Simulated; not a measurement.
# Pr2V2, r2SCAN: a self-consistent calculation at fixed positions

Program: an electronic-structure code (development build), plane waves with its own PAW datasets. The cell is a known structure type with other elements put in, at an estimated volume. It was generated, and needn't be a real material.

## Input

Lengths are in Å, energies in eV and positions fractional. Keys for the starting density, mixing and convergence are left out.

```yaml
crystal:
  lattice:
    - [3.64203741, 3.64203741, 0.0]
    - [3.64203741, -3.64203741, 0.0]
    - [0.0, 0.0, 3.64203741]
  atoms:
    - { symbol: Pr, position: [0.0, 0.0, 0.0], spin: 2.0 }
    - { symbol: Pr, position: [0.5, 0.5, 0.0], spin: -2.0 }
    - { symbol: V, position: [0.0, 0.5, 0.5], spin: 2.0 }
    - { symbol: V, position: [0.5, 0.0, 0.5], spin: -2.0 }
kpoints:
  mp_grid: { grid: [4, 4, 5], shift: [0.0, 0.0, 0.0] }
magnetization:
  spin_polarized: true
scf:
  occupations: { method: tetrahedron }
hamiltonian:
  pseudopotentials: { kind: paw }
  xc: r2scan
basis:
  ecutwfc: 500
```

## Result

- Free energy: -19730.2553 eV per cell, -4932.5638 eV per atom (its zero depends on the PAW datasets)
- Valence electrons: 52
- k-points at the start of the run: 42 (the crystal's symmetry wasn't imposed)
- Spin: collinear
- Total spin moment of the cell: about 0.0 μB

Electrons near each atom are the smooth valence density's integral over a sphere (radii in Å: Pr 1.40, V 1.40). The spheres may overlap, only waves up to 11 Å⁻¹ are summed, and the values aren't ionic charges. The spin moments are the program's own, from other spheres that don't overlap.

| Atom | Electrons | Spin moment, μB |
|---|---|---|
| Pr 1 | 10.53 | 2.12 |
| Pr 2 | 10.53 | -2.12 |
| V 3 | 11.92 | 2.89 |
| V 4 | 11.92 | -2.89 |

Long-wave Fourier components of the smooth valence density, as its integral over the cell times exp(-iG·r), in electrons:

| h k l | d, Å | Re | Im |
|---|---|---|---|
| 0 0 1 | 3.642 | -4.70 | 0.00 |
| 1 1 0 | 3.642 | -4.70 | 0.00 |
| 1 -1 0 | 3.642 | -4.70 | 0.00 |
| 0 2 0 | 2.575 | 23.5 | 0.00 |
| 1 1 1 | 2.575 | 23.5 | 0.00 |
| 1 1 -1 | 2.575 | 23.5 | 0.00 |
| 1 -1 1 | 2.575 | 23.5 | 0.00 |
| 1 -1 -1 | 2.575 | 23.5 | 0.00 |
| 2 0 0 | 2.575 | 23.4 | 0.00 |
| 0 2 1 | 2.103 | -6.36 | 0.00 |
| 0 2 -1 | 2.103 | -6.36 | 0.00 |
| 2 0 1 | 2.103 | -6.37 | 0.00 |
| 2 0 -1 | 2.103 | -6.34 | 0.00 |
| 0 0 2 | 1.821 | 13.9 | 0.00 |

A later search on this cell and these settings reached a state 1.4 meV per atom lower, so the state above isn't the ground state. An open f shell has many self-consistent states, and a run often ends in a higher one.
